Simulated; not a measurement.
# In16Pd16, a composed functional: a self-consistent calculation at fixed positions

Program: an electronic-structure code (development build), plane waves with its own PAW datasets. The cell is a slab in vacuum. It was generated, and needn't be a real material.

## Input

Lengths are in Å, energies in eV and positions fractional. Keys for the starting density, mixing and convergence are left out.

```yaml
crystal:
  lattice:
    - [8.393125, 0.0, 0.0]
    - [0.671127, 5.948544, 0.0]
    - [0.0, 0.0, 76.81438397]
  atoms:
    - { symbol: In, position: [0.520901, 0.883293, 0.14943274] }
    - { symbol: In, position: [0.283011, 0.093508, 0.25097906] }
    - { symbol: In, position: [0.088576, 0.35499, 0.35519143] }
    - { symbol: In, position: [0.863958, 0.563254, 0.4557697] }
    - { symbol: In, position: [0.666997, 0.812552, 0.55759287] }
    - { symbol: In, position: [0.465411, 0.024941, 0.66055204] }
    - { symbol: In, position: [0.247509, 0.257423, 0.76176245] }
    - { symbol: In, position: [0.022554, 0.476398, 0.86762393] }
    - { symbol: In, position: [0.186324, 0.446131, 0.17580813] }
    - { symbol: In, position: [0.993528, 0.65793, 0.27546911] }
    - { symbol: In, position: [0.786127, 0.879986, 0.37930497] }
    - { symbol: In, position: [0.561303, 0.09804, 0.4817289] }
    - { symbol: In, position: [0.374664, 0.35429, 0.58369603] }
    - { symbol: In, position: [0.133956, 0.586617, 0.68379997] }
    - { symbol: In, position: [0.931668, 0.789174, 0.78857065] }
    - { symbol: In, position: [0.724211, 0.033917, 0.88934364] }
    - { symbol: Pd, position: [0.983346, 0.056421, 0.11143707] }
    - { symbol: Pd, position: [0.752276, 0.286812, 0.21502931] }
    - { symbol: Pd, position: [0.532974, 0.486877, 0.31605331] }
    - { symbol: Pd, position: [0.329679, 0.709697, 0.41926533] }
    - { symbol: Pd, position: [0.123826, 0.939762, 0.51946801] }
    - { symbol: Pd, position: [0.913205, 0.173128, 0.62435036] }
    - { symbol: Pd, position: [0.707676, 0.399219, 0.72466009] }
    - { symbol: Pd, position: [0.505392, 0.648794, 0.82869344] }
    - { symbol: Pd, position: [0.959296, 0.528329, 0.11065636] }
    - { symbol: Pd, position: [0.744718, 0.748297, 0.21378902] }
    - { symbol: Pd, position: [0.547348, 0.9965, 0.3138459] }
    - { symbol: Pd, position: [0.331656, 0.220492, 0.41747781] }
    - { symbol: Pd, position: [0.112679, 0.453036, 0.52151577] }
    - { symbol: Pd, position: [0.914205, 0.700555, 0.62159018] }
    - { symbol: Pd, position: [0.699259, 0.918238, 0.72609232] }
    - { symbol: Pd, position: [0.474642, 0.125955, 0.82682655] }
kpoints:
  mp_grid: { grid: [2, 3, 1], shift: [0.5, 0.0, 0.0] }
magnetization:
  spin_polarized: false
scf:
  occupations: { method: methfessel_paxton, width: 0.2492 }
  lower_state_search: "off"
hamiltonian:
  pseudopotentials: { kind: paw }
  xc: { exchange: { b88: 0.29, pbe: 0.71 }, correlation: pbesol }
efield:
  axis: 3
  dipole_correction: true
basis:
  ecutwfc: 420
```

## Result

- Free energy: -201528.0619 eV per cell, -6297.7519 eV per atom (its zero depends on the PAW datasets)
- Energy extrapolated to zero smearing: -201528.1586 eV per cell
- Valence electrons: 496
- k-points at the start of the run: 3
- Spin: not polarised

Electrons near each atom are the smooth valence density's integral over a sphere (radii in Å: In 1.40, Pd 1.40). The spheres may overlap, only waves up to 11 Å⁻¹ are summed, and the values aren't ionic charges.

| Atom | Electrons |
|---|---|
| In 1 | 11.17 |
| In 2 | 11.18 |
| In 3 | 11.18 |
| In 4 | 11.18 |
| In 5 | 11.18 |
| In 6 | 11.17 |
| In 7 | 11.17 |
| In 8 | 11.19 |
| In 9 | 11.17 |
| In 10 | 11.18 |
| In 11 | 11.18 |
| In 12 | 11.18 |
| In 13 | 11.18 |
| In 14 | 11.18 |
| In 15 | 11.18 |
| In 16 | 11.21 |
| Pd 17 | 16.90 |
| Pd 18 | 16.91 |
| Pd 19 | 16.90 |
| Pd 20 | 16.90 |
| Pd 21 | 16.90 |
| Pd 22 | 16.91 |
| Pd 23 | 16.90 |
| Pd 24 | 16.90 |
| Pd 25 | 16.90 |
| Pd 26 | 16.92 |
| Pd 27 | 16.90 |
| Pd 28 | 16.90 |
| Pd 29 | 16.90 |
| Pd 30 | 16.91 |
| Pd 31 | 16.90 |
| Pd 32 | 16.91 |

Long-wave Fourier components of the smooth valence density, as its integral over the cell times exp(-iG·r), in electrons:

| h k l | d, Å | Re | Im |
|---|---|---|---|
| 0 0 1 | 76.814 | -104 | -6.45 |
| 0 0 2 | 38.407 | -87.8 | -11.0 |
| 0 0 3 | 25.605 | -64.2 | -10.7 |
| 0 0 4 | 19.204 | -35.8 | -9.41 |
| 0 0 5 | 15.363 | -11.7 | -8.47 |
| 0 0 6 | 12.802 | 5.93 | 3.52 |
| 0 0 7 | 10.973 | 19.7 | 19.3 |
| 0 0 8 | 9.602 | 25.3 | 31.1 |
| 0 0 9 | 8.535 | 9.41 | 68.8 |
| 1 0 0 | 8.340 | 8.68 | 35.9 |
| 1 0 1 | 8.291 | -5.44 | 24.4 |
| 1 0 -1 | 8.291 | 17.6 | 32.5 |
| 1 0 2 | 8.150 | 64.6 | -128 |
| 1 0 -2 | 8.150 | 13.7 | 24.5 |

This state isn't known to be the ground state.
